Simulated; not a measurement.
# Zn8Sm4Cu4, a composed functional: a self-consistent calculation at fixed positions

Program: an electronic-structure code (development build), plane waves with its own PAW datasets. The cell is a known structure type with other elements put in, then strained and with its atoms displaced. It was generated, and needn't be a real material.

## Input

Lengths are in Å, energies in eV and positions fractional. Keys for the starting density, mixing and convergence are left out.

```yaml
crystal:
  lattice:
    - [6.404783, -0.119833, -0.105752]
    - [-0.131623, 6.70433, -0.042599]
    - [-1.084338, -0.021962, 6.289426]
  atoms:
    - { symbol: Zn, position: [0.576226, 0.276793, 0.003616] }
    - { symbol: Zn, position: [0.422463, 0.769011, 0.496319] }
    - { symbol: Zn, position: [0.423581, 0.730192, 0.007237] }
    - { symbol: Zn, position: [0.58288, 0.240486, 0.503891] }
    - { symbol: Sm, position: [0.294555, 0.045741, 0.206289] }
    - { symbol: Sm, position: [0.692433, 0.558925, 0.307633] }
    - { symbol: Sm, position: [0.699361, 0.945502, 0.798208] }
    - { symbol: Sm, position: [0.301439, 0.448956, 0.677014] }
    - { symbol: Zn, position: [0.073378, 0.384978, 0.277594] }
    - { symbol: Zn, position: [0.915983, 0.882471, 0.213307] }
    - { symbol: Zn, position: [0.912922, 0.612209, 0.716179] }
    - { symbol: Zn, position: [0.085605, 0.100971, 0.775087] }
    - { symbol: Cu, position: [0.090299, 0.652722, 0.045142] }
    - { symbol: Cu, position: [0.909214, 0.161594, 0.440507] }
    - { symbol: Cu, position: [0.915727, 0.348518, 0.927819] }
    - { symbol: Cu, position: [0.083947, 0.827106, 0.555536] }
kpoints:
  mp_grid: { grid: [3, 3, 3], shift: [0.5, 0.0, 0.0] }
magnetization:
  spin_polarized: false
scf:
  occupations: { method: fermi_dirac }
  lower_state_search: standard
hamiltonian:
  pseudopotentials: { kind: paw }
  xc: { exchange: r2scan, correlation: pbe }
basis:
  ecutwfc: 500
```

## Result

- Free energy: -86125.8137 eV per cell, -5382.8634 eV per atom (its zero depends on the PAW datasets)
- Energy extrapolated to zero smearing: -86125.4968 eV per cell
- Valence electrons: 236
- k-points at the start of the run: 14
- Spin: not polarised

Electrons near each atom are the smooth valence density's integral over a sphere (radii in Å: Zn 1.40, Sm 1.40, Cu 1.40). The spheres may overlap, only waves up to 11 Å⁻¹ are summed, and the values aren't ionic charges.

| Atom | Electrons |
|---|---|
| Zn 1 | 11.45 |
| Zn 2 | 11.65 |
| Zn 3 | 11.59 |
| Zn 4 | 11.61 |
| Sm 5 | 13.95 |
| Sm 6 | 14.05 |
| Sm 7 | 13.95 |
| Sm 8 | 13.97 |
| Zn 9 | 11.72 |
| Zn 10 | 11.65 |
| Zn 11 | 11.87 |
| Zn 12 | 11.61 |
| Cu 13 | 18.98 |
| Cu 14 | 18.93 |
| Cu 15 | 18.92 |
| Cu 16 | 18.98 |

Long-wave Fourier components of the smooth valence density, as its integral over the cell times exp(-iG·r), in electrons:

| h k l | d, Å | Re | Im |
|---|---|---|---|
| 0 1 0 | 6.700 | -3.50 | 2.84 |
| 1 0 0 | 6.290 | 42.9 | 0.79 |
| 0 0 1 | 6.270 | -3.30 | 1.10 |
| 1 0 -1 | 4.923 | 1.97 | -3.10 |
| 1 -1 0 | 4.680 | -21.3 | -0.53 |
| 0 1 -1 | 4.610 | -17.3 | 2.53 |
| 0 1 1 | 4.547 | -17.0 | -0.25 |
| 1 1 0 | 4.497 | 20.6 | -0.25 |
| 1 0 1 | 4.077 | -0.37 | 1.94 |
| 1 -1 -1 | 4.007 | -8.62 | 1.59 |
| 1 1 -1 | 3.929 | -6.03 | 0.84 |
| 1 -1 1 | 3.538 | -33.8 | -2.37 |
| 1 1 1 | 3.430 | -37.3 | -1.66 |
| 0 2 0 | 3.350 | -24.1 | 1.33 |

This state isn't known to be the ground state.
